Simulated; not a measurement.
# ReO6Sr2Zn, r2SCAN: a self-consistent calculation at fixed positions

Program: an electronic-structure code (development build), plane waves with its own PAW datasets. The cell is strained, with displaced atoms. It was generated, and needn't be a real material.

## Input

Lengths are in Å, energies in eV and positions fractional. Keys for the starting density, mixing and convergence are left out.

```yaml
crystal:
  lattice:
    - [0.000988, 5.583388, -0.000285]
    - [5.580257, 0.000988, -0.002453]
    - [2.792383, 2.792392, -4.0091]
  atoms:
    - { symbol: Re, position: [0.520799, 0.501831, 0.988631] }
    - { symbol: O, position: [0.256177, 0.246709, 0.501924] }
    - { symbol: O, position: [0.741007, 0.746067, 0.499846] }
    - { symbol: O, position: [0.224592, 0.308751, 0.997938] }
    - { symbol: O, position: [0.294443, 0.788587, 0.986218] }
    - { symbol: O, position: [0.785245, 0.713424, 0.990564] }
    - { symbol: O, position: [0.69947, 0.235131, 0.983965] }
    - { symbol: Sr, position: [0.766598, 0.285049, 0.480572] }
    - { symbol: Sr, position: [0.254207, 0.74569, 0.496485] }
    - { symbol: Zn, position: [0.989556, 0.001353, 0.015359] }
kpoints:
  mp_grid: { grid: [4, 4, 5], shift: [0.0, 0.5, 0.5] }
magnetization:
  spin_polarized: false
scf:
  occupations: { method: fermi_dirac }
  lower_state_search: "off"
hamiltonian:
  pseudopotentials: { kind: paw }
  xc: r2scan
basis:
  ecutwfc: 500
```

## Result

- Free energy: -24735.9737 eV per cell, -2473.5974 eV per atom (its zero depends on the PAW datasets)
- Energy extrapolated to zero smearing: -24735.8872 eV per cell
- Valence electrons: 83
- k-points at the start of the run: 40
- Spin: not polarised

Electrons near each atom are the smooth valence density's integral over a sphere (radii in Å: Re 1.40, O 0.95, Sr 1.40, Zn 1.40). The spheres may overlap, only waves up to 11 Å⁻¹ are summed, and the values aren't ionic charges.

| Atom | Electrons |
|---|---|
| Re 1 | 14.57 |
| O 2 | 5.70 |
| O 3 | 5.77 |
| O 4 | 5.77 |
| O 5 | 5.72 |
| O 6 | 5.78 |
| O 7 | 5.85 |
| Sr 8 | 8.06 |
| Sr 9 | 8.03 |
| Zn 10 | 11.76 |

Long-wave Fourier components of the smooth valence density, as its integral over the cell times exp(-iG·r), in electrons:

| h k l | d, Å | Re | Im |
|---|---|---|---|
| 1 0 1 | 4.582 | -1.68 | -0.12 |
| 0 1 1 | 4.582 | -1.51 | -1.46 |
| 1 0 0 | 4.581 | -2.07 | 1.77 |
| 0 1 0 | 4.578 | -4.09 | 0.32 |
| 0 0 1 | 4.008 | 17.6 | 0.33 |
| 1 1 1 | 3.948 | 16.7 | 1.26 |
| 1 -1 0 | 3.946 | 16.6 | -1.62 |
| 1 1 2 | 2.813 | 14.4 | -0.21 |
| 1 -1 -1 | 2.813 | 14.1 | -0.28 |
| 1 1 0 | 2.811 | 14.3 | -1.81 |
| 1 -1 1 | 2.811 | 14.6 | -0.53 |
| 2 0 1 | 2.792 | 17.3 | -2.24 |
| 0 2 1 | 2.790 | 17.2 | -0.03 |
| 0 1 2 | 2.411 | -0.28 | -2.18 |

This state isn't known to be the ground state.
